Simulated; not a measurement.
# Pr2O4, r2SCAN +U: a self-consistent calculation at fixed positions

Program: an electronic-structure code (development build), plane waves with its own PAW datasets. The cell is a known structure type with other elements put in, at an estimated volume. It was generated, and needn't be a real material.

## Input

Lengths are in Å, energies in eV and positions fractional. Keys for the starting density, mixing and convergence are left out.

```yaml
crystal:
  lattice:
    - [2.67642755, 2.67642755, 0.0]
    - [-2.67642755, 2.67642755, 0.0]
    - [0.0, 0.0, 5.3528551]
  atoms:
    - { symbol: Pr, position: [0.0, 0.0, 0.0], spin: 1.0 }
    - { symbol: Pr, position: [0.5, 0.5, 0.5], spin: 1.0 }
    - { symbol: O, position: [0.5, 0.0, 0.25] }
    - { symbol: O, position: [0.0, 0.5, 0.75] }
    - { symbol: O, position: [0.5, 0.0, 0.75] }
    - { symbol: O, position: [0.0, 0.5, 0.25] }
kpoints:
  mp_grid: { grid: [5, 5, 4], shift: [0.0, 0.0, 0.0] }
magnetization:
  spin_polarized: true
scf:
  occupations: { method: fermi_dirac }
hamiltonian:
  pseudopotentials: { kind: paw }
  xc: r2scan
  hubbard:
    projectors: all-electron-ortho-atomic
    sites: [{ species: Pr, l: f, u_eff: 4.03 }]
basis:
  ecutwfc: 500
```

## Result

- Free energy: -16178.4357 eV per cell, -2696.4059 eV per atom (its zero depends on the PAW datasets)
- Energy extrapolated to zero smearing: -16178.4352 eV per cell
- Valence electrons: 50
- k-points at the start of the run: 51 (the crystal's symmetry wasn't imposed)
- Spin: collinear
- Total spin moment of the cell: about 2.0 μB

Electrons near each atom are the smooth valence density's integral over a sphere (radii in Å: Pr 1.40, O 0.95). The spheres may overlap, only waves up to 11 Å⁻¹ are summed, and the values aren't ionic charges. The spin moments are the program's own, from other spheres that don't overlap.

| Atom | Electrons | Spin moment, μB |
|---|---|---|
| Pr 1 | 10.47 | 1.14 |
| Pr 2 | 10.47 | 1.14 |
| O 3 | 5.76 | -0.10 |
| O 4 | 5.76 | -0.10 |
| O 5 | 5.76 | -0.10 |
| O 6 | 5.76 | -0.10 |

Long-wave Fourier components of the smooth valence density, as its integral over the cell times exp(-iG·r), in electrons:

| h k l | d, Å | Re | Im |
|---|---|---|---|
| 0 1 1 | 3.091 | 11.4 | 0.00 |
| 0 1 -1 | 3.091 | 11.4 | 0.00 |
| 1 0 1 | 3.091 | 11.4 | 0.00 |
| 1 0 -1 | 3.091 | 11.4 | 0.00 |
| 0 0 2 | 2.676 | -7.77 | 0.00 |
| 1 1 0 | 2.676 | -7.79 | 0.00 |
| 1 -1 0 | 2.676 | -7.77 | 0.00 |
| 0 2 0 | 1.893 | 14.9 | 0.00 |
| 1 1 2 | 1.893 | 14.9 | 0.00 |
| 1 1 -2 | 1.893 | 14.9 | 0.00 |
| 1 -1 2 | 1.893 | 14.9 | 0.00 |
| 1 -1 -2 | 1.893 | 14.9 | 0.00 |
| 2 0 0 | 1.893 | 14.9 | 0.00 |
| 0 2 1 | 1.784 | -0.03 | 0.00 |

This state isn't known to be the ground state. An open f shell has many self-consistent states, and a run often ends in a higher one.
